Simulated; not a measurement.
# CsCrP2S6, PBEsol: a self-consistent calculation at fixed positions

Program: an electronic-structure code (development build), plane waves with its own PAW datasets. The cell is a crystal's, with a point defect. It was generated, and needn't be a real material.

## Input

Lengths are in Å, energies in eV and positions fractional. Keys for the starting density, mixing and convergence are left out.

```yaml
crystal:
  lattice:
    - [4.214729, 4.685001, 0.000613]
    - [4.214617, -4.6849, -0.000471]
    - [0.873099, -0.000749, -6.568306]
  atoms:
    - { symbol: Cs, position: [0.899267, 0.110457, 0.983292] }
    - { symbol: Cr, position: [0.466946, 0.504823, 0.507589] }
    - { symbol: P, position: [0.917919, 0.648876, 0.611684] }
    - { symbol: P, position: [0.314331, 0.062956, 0.409575] }
    - { symbol: S, position: [0.382574, 0.339473, 0.217697] }
    - { symbol: S, position: [0.808462, 0.499901, 0.353912] }
    - { symbol: S, position: [0.486841, 0.1411, 0.672434] }
    - { symbol: S, position: [0.185599, 0.547147, 0.724406] }
    - { symbol: S, position: [0.447985, 0.845545, 0.286779] }
    - { symbol: S, position: [0.96457, 0.990478, 0.479861] }
kpoints:
  mp_grid: { grid: [3, 3, 3], shift: [0.0, 0.0, 0.0] }
magnetization:
  spin_polarized: false
scf:
  occupations: { method: tetrahedron }
  lower_state_search: "off"
hamiltonian:
  pseudopotentials: { kind: paw }
  xc: pbesol
basis:
  ecutwfc: 420
```

## Result

- Free energy: -15727.2921 eV per cell, -1572.7292 eV per atom (its zero depends on the PAW datasets)
- Valence electrons: 69
- k-points at the start of the run: 14
- Spin: not polarised

Electrons near each atom are the smooth valence density's integral over a sphere (radii in Å: Cs 1.40, Cr 1.40, P 1.39, S 1.32). The spheres may overlap, only waves up to 11 Å⁻¹ are summed, and the values aren't ionic charges.

| Atom | Electrons |
|---|---|
| Cs 1 | 6.69 |
| Cr 2 | 13.50 |
| P 3 | 4.87 |
| P 4 | 5.51 |
| S 5 | 5.42 |
| S 6 | 5.36 |
| S 7 | 5.27 |
| S 8 | 5.50 |
| S 9 | 5.60 |
| S 10 | 5.34 |

Long-wave Fourier components of the smooth valence density, as its integral over the cell times exp(-iG·r), in electrons:

| h k l | d, Å | Re | Im |
|---|---|---|---|
| 0 0 1 | 6.568 | -23.5 | -3.30 |
| 1 0 0 | 6.237 | -9.75 | -4.41 |
| 0 1 0 | 6.236 | -7.57 | -4.51 |
| 0 1 1 | 4.763 | 11.3 | -6.98 |
| 1 0 1 | 4.762 | 12.3 | 9.59 |
| 1 -1 0 | 4.685 | 10.2 | -0.34 |
| 1 0 -1 | 4.316 | 10.7 | -1.47 |
| 0 1 -1 | 4.315 | 11.4 | -3.11 |
| 1 1 0 | 4.178 | 8.54 | 5.11 |
| 1 -1 -1 | 3.815 | -7.30 | 11.0 |
| 1 -1 1 | 3.814 | -10.9 | 3.88 |
| 1 1 1 | 3.756 | -13.9 | -0.81 |
| 1 1 -1 | 3.332 | 3.50 | -0.81 |
| 0 0 2 | 3.284 | 6.41 | 0.08 |

This state isn't known to be the ground state.
